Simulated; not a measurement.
# O9Ag2Sr2Ca3, r2SCAN: a self-consistent calculation at fixed positions

Program: an electronic-structure code (development build), plane waves with its own PAW datasets. The cell is a known structure type with other elements put in, at an estimated volume, with no exact symmetry. It was generated, and needn't be a real material.

## Input

Lengths are in Å, energies in eV and positions fractional. Keys for the starting density, mixing and convergence are left out.

```yaml
crystal:
  lattice:
    - [2.90309251, 5.02473103, 0.02583093]
    - [-2.89371946, 5.01932016, 0.02608147]
    - [-2.89718864, 1.71255237, 8.00140465]
  atoms:
    - { symbol: O, position: [0.146139, 0.071553, 0.310751] }
    - { symbol: O, position: [0.781871, 0.843425, 0.31115] }
    - { symbol: O, position: [0.363296, 0.487594, 0.308464] }
    - { symbol: O, position: [0.206051, 0.955346, 0.681676] }
    - { symbol: O, position: [0.630957, 0.157678, 0.688498] }
    - { symbol: O, position: [0.842359, 0.531627, 0.697479] }
    - { symbol: O, position: [0.24686, 0.758747, 0.996788] }
    - { symbol: O, position: [0.002709, 0.265537, 0.998983] }
    - { symbol: O, position: [0.737947, 0.006526, 0.003516] }
    - { symbol: Ag, position: [0.070554, 0.864774, 0.198505] }
    - { symbol: Ag, position: [0.934897, 0.138401, 0.802326] }
    - { symbol: Sr, position: [0.205386, 0.590895, 0.616378] }
    - { symbol: Sr, position: [0.797559, 0.40575, 0.389999] }
    - { symbol: Ca, position: [0.361757, 0.259325, 0.100044] }
    - { symbol: Ca, position: [0.639154, 0.739675, 0.887653] }
    - { symbol: Ca, position: [0.497873, 0.996638, 0.502935] }
kpoints:
  mp_grid: { grid: [4, 4, 3], shift: [0.5, 0.5, 0.0] }
magnetization:
  spin_polarized: false
scf:
  occupations: { method: fermi_dirac }
  lower_state_search: "off"
hamiltonian:
  pseudopotentials: { kind: paw }
  xc: r2scan
basis:
  ecutwfc: 500
```

## Result

- Free energy: -32900.9549 eV per cell, -2056.3097 eV per atom (its zero depends on the PAW datasets)
- Energy extrapolated to zero smearing: -32900.7881 eV per cell
- Valence electrons: 142
- k-points at the start of the run: 24
- Spin: not polarised

Electrons near each atom are the smooth valence density's integral over a sphere (radii in Å: O 0.95, Ag 1.40, Sr 1.40, Ca 1.40). The spheres may overlap, only waves up to 11 Å⁻¹ are summed, and the values aren't ionic charges.

| Atom | Electrons |
|---|---|
| O 1 | 5.69 |
| O 2 | 5.68 |
| O 3 | 5.71 |
| O 4 | 5.70 |
| O 5 | 5.69 |
| O 6 | 5.72 |
| O 7 | 5.57 |
| O 8 | 5.59 |
| O 9 | 5.58 |
| Ag 10 | 18.76 |
| Ag 11 | 18.74 |
| Sr 12 | 8.15 |
| Sr 13 | 8.18 |
| Ca 14 | 8.58 |
| Ca 15 | 8.57 |
| Ca 16 | 8.62 |

Long-wave Fourier components of the smooth valence density, as its integral over the cell times exp(-iG·r), in electrons:

| h k l | d, Å | Re | Im |
|---|---|---|---|
| 0 0 1 | 7.992 | 7.81 | 0.91 |
| 1 0 0 | 4.923 | 22.3 | -0.47 |
| 0 1 1 | 4.915 | 21.5 | -0.91 |
| 1 1 0 | 4.905 | 19.6 | -1.54 |
| 1 1 1 | 4.649 | 25.2 | -0.51 |
| 1 0 -1 | 4.626 | 27.3 | 0.00 |
| 0 1 0 | 4.619 | 26.1 | -0.64 |
| 0 0 2 | 3.996 | -18.5 | 0.03 |
| 1 0 1 | 3.860 | -5.89 | -0.41 |
| 0 1 2 | 3.857 | -3.91 | -2.42 |
| 1 1 -1 | 3.830 | -6.74 | 1.18 |
| 1 1 2 | 3.486 | -1.26 | 0.22 |
| 1 0 -2 | 3.460 | -1.03 | -1.50 |
| 0 1 -1 | 3.457 | -2.83 | -0.28 |

This state isn't known to be the ground state.
